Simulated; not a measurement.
# Th4Te4, a composed functional: a self-consistent calculation at fixed positions

Program: an electronic-structure code (development build), plane waves with its own PAW datasets. The cell is disordered. It was generated, and needn't be a real material.

## Input

Lengths are in Å, energies in eV and positions fractional. Keys for the starting density, mixing and convergence are left out.

```yaml
crystal:
  lattice:
    - [7.146715, -0.522021, 0.414097]
    - [1.065291, 6.740985, -0.102363]
    - [1.025028, 1.261504, 5.197303]
  atoms:
    - { symbol: Th, position: [0.574261, 0.99194, 0.301332] }
    - { symbol: Th, position: [0.983114, 0.521579, 0.62148] }
    - { symbol: Th, position: [0.085178, 0.047327, 0.375776] }
    - { symbol: Th, position: [0.303611, 0.789176, 0.902276] }
    - { symbol: Te, position: [0.611266, 0.301647, 0.631023] }
    - { symbol: Te, position: [0.848104, 0.669224, 0.112683] }
    - { symbol: Te, position: [0.934442, 0.071556, 0.90615] }
    - { symbol: Te, position: [0.365489, 0.399911, 0.300519] }
kpoints:
  mp_grid: { grid: [3, 3, 4], shift: [0.5, 0.5, 0.5] }
magnetization:
  spin_polarized: false
scf:
  occupations: { method: cold, width: 0.0873 }
  lower_state_search: "off"
hamiltonian:
  pseudopotentials: { kind: paw }
  xc: { exchange: r2scan, correlation: pbe }
basis:
  ecutwfc: 500
```

## Result

- Free energy: -80948.3386 eV per cell, -10118.5423 eV per atom (its zero depends on the PAW datasets)
- Energy extrapolated to zero smearing: -80948.3393 eV per cell
- Valence electrons: 112
- k-points at the start of the run: 18
- Spin: not polarised

Electrons near each atom are the smooth valence density's integral over a sphere (radii in Å: Th 1.40, Te 1.40). The spheres may overlap, only waves up to 11 Å⁻¹ are summed, and the values aren't ionic charges.

| Atom | Electrons |
|---|---|
| Th 1 | 8.63 |
| Th 2 | 8.59 |
| Th 3 | 8.66 |
| Th 4 | 8.56 |
| Te 5 | 14.22 |
| Te 6 | 14.37 |
| Te 7 | 14.55 |
| Te 8 | 14.36 |

Long-wave Fourier components of the smooth valence density, as its integral over the cell times exp(-iG·r), in electrons:

| h k l | d, Å | Re | Im |
|---|---|---|---|
| 1 0 0 | 6.990 | 6.97 | 7.27 |
| 0 1 0 | 6.617 | 1.19 | -7.47 |
| 0 0 1 | 5.160 | 0.36 | -7.19 |
| 1 1 0 | 4.877 | 9.22 | 13.8 |
| 1 -1 0 | 4.736 | 7.73 | -10.3 |
| 1 0 1 | 4.651 | 7.52 | 12.8 |
| 0 1 1 | 4.622 | 16.0 | 21.8 |
| 1 1 1 | 4.295 | 10.5 | 14.4 |
| 1 0 -1 | 3.785 | 21.1 | -1.49 |
| 0 1 -1 | 3.677 | 2.65 | 13.8 |
| 1 -1 -1 | 3.528 | 5.32 | 24.1 |
| 2 0 0 | 3.495 | 10.3 | 13.7 |
| 1 -1 1 | 3.452 | 6.90 | -10.4 |
| 0 2 0 | 3.308 | 4.68 | -1.89 |

This state isn't known to be the ground state.
